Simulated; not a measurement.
# Yb2Sb2, PBE +U: a self-consistent calculation at fixed positions

Program: an electronic-structure code (development build), plane waves with its own PAW datasets. The cell is a known structure type with other elements put in, at an estimated volume. It was generated, and needn't be a real material.

## Input

Lengths are in Å, energies in eV and positions fractional. Keys for the starting density, mixing and convergence are left out.

```yaml
crystal:
  lattice:
    - [6.00807243, 3.00403622, 3.00403622]
    - [3.00403622, 6.00807243, 3.00403622]
    - [3.00403622, 3.00403622, 6.00807243]
  atoms:
    - { symbol: Yb, position: [0.0, 0.0, 0.0], spin: 1.0 }
    - { symbol: Yb, position: [0.5, 0.5, 0.5], spin: 1.0 }
    - { symbol: Sb, position: [0.25, 0.25, 0.25] }
    - { symbol: Sb, position: [0.75, 0.75, 0.75] }
kpoints:
  mp_grid: { grid: [5, 5, 5], shift: [0.0, 0.0, 0.0] }
magnetization:
  spin_polarized: true
scf:
  occupations: { method: gaussian, width: 0.0625 }
hamiltonian:
  pseudopotentials: { kind: paw }
  xc: pbe
  hubbard:
    projectors: all-electron-ortho-atomic
    sites: [{ species: Yb, l: f, u_eff: 6.76 }]
basis:
  ecutwfc: 420
```

## Result

- Free energy: -40560.4583 eV per cell, -10140.1146 eV per atom (its zero depends on the PAW datasets)
- Energy extrapolated to zero smearing: -40560.4543 eV per cell
- Valence electrons: 78
- k-points at the start of the run: 19
- Spin: collinear, with every site's spin moment under 0.01 μB

Electrons near each atom are the smooth valence density's integral over a sphere (radii in Å: Yb 1.40, Sb 1.40). The spheres may overlap, only waves up to 11 Å⁻¹ are summed, and the values aren't ionic charges.

| Atom | Electrons |
|---|---|
| Yb 1 | 22.23 |
| Yb 2 | 22.23 |
| Sb 3 | 13.29 |
| Sb 4 | 13.29 |

Long-wave Fourier components of the smooth valence density, as its integral over the cell times exp(-iG·r), in electrons:

| h k l | d, Å | Re | Im |
|---|---|---|---|
| 2 2 2 | 3.469 | 15.8 | 0.00 |
| 0 1 1 | 3.469 | 15.8 | 0.00 |
| 1 0 1 | 3.469 | 15.8 | 0.00 |
| 1 1 0 | 3.469 | 15.8 | 0.00 |
| 1 1 2 | 3.004 | 50.8 | 0.00 |
| 1 2 1 | 3.004 | 50.8 | 0.00 |
| 2 1 1 | 3.004 | 50.8 | 0.00 |
| 3 2 3 | 2.124 | 38.0 | 0.00 |
| 3 3 2 | 2.124 | 38.0 | 0.00 |
| 2 3 3 | 2.124 | 38.0 | 0.00 |
| 0 1 -1 | 2.124 | 38.0 | 0.00 |
| 1 0 -1 | 2.124 | 38.0 | 0.00 |
| 1 -1 0 | 2.124 | 38.0 | 0.00 |
| 3 4 3 | 1.812 | 11.1 | 0.00 |

This state isn't known to be the ground state.
